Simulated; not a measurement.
# Cs, r2SCAN: a self-consistent calculation at fixed positions

Program: an electronic-structure code (development build), plane waves with its own PAW datasets. The system is an isolated atom, molecule or cluster in a periodic box.

## Input

Lengths are in Å, energies in eV and positions fractional. Keys for the starting density, mixing and convergence are left out.

```yaml
crystal:
  lattice:
    - [11.292443, 0.0, 0.0]
    - [0.0, 10.644672, 0.0]
    - [0.0, 0.0, 11.079798]
  atoms:
    - { symbol: Cs, position: [0.631073, 0.059529, 0.437206] }
kpoints:
  mp_grid: { grid: [1, 1, 1], shift: [0.0, 0.0, 0.0] }
magnetization:
  spin_polarized: false
scf:
  occupations: { method: fermi_dirac }
  lower_state_search: "off"
hamiltonian:
  pseudopotentials: { kind: paw }
  xc: r2scan
basis:
  ecutwfc: 500
```

## Result

- Free energy: -5685.2334 eV per cell, -5685.2334 eV per atom (its zero depends on the PAW datasets)
- Energy extrapolated to zero smearing: -5685.1641 eV per cell
- Valence electrons: 9
- k-points at the start of the run: 1
- Spin: not polarised

Electrons near each atom are the smooth valence density's integral over a sphere (radii in Å: Cs 1.40). The spheres may overlap, only waves up to 11 Å⁻¹ are summed, and the values aren't ionic charges.

| Atom | Electrons |
|---|---|
| Cs 1 | 6.65 |

Long-wave Fourier components of the smooth valence density, as its integral over the cell times exp(-iG·r), in electrons:

| h k l | d, Å | Re | Im |
|---|---|---|---|
| 1 0 0 | 11.292 | -5.43 | 5.86 |
| 0 0 1 | 11.080 | -7.34 | -3.05 |
| 0 1 0 | 10.645 | 7.31 | -2.87 |
| 1 0 1 | 7.909 | 6.56 | -3.00 |
| 1 0 -1 | 7.909 | 2.49 | -6.78 |
| 1 1 0 | 7.746 | -2.61 | 6.66 |
| 1 -1 0 | 7.746 | -6.44 | 3.11 |
| 0 1 1 | 7.676 | -7.12 | -0.15 |
| 0 1 -1 | 7.676 | -5.12 | 4.95 |
| 1 1 1 | 6.348 | 4.56 | -4.72 |
| 1 1 -1 | 6.348 | -0.14 | -6.56 |
| 1 -1 1 | 6.348 | 6.55 | -0.36 |
| 1 -1 -1 | 6.348 | 4.36 | -4.90 |
| 2 0 0 | 5.646 | -0.47 | -6.17 |

This state isn't known to be the ground state.
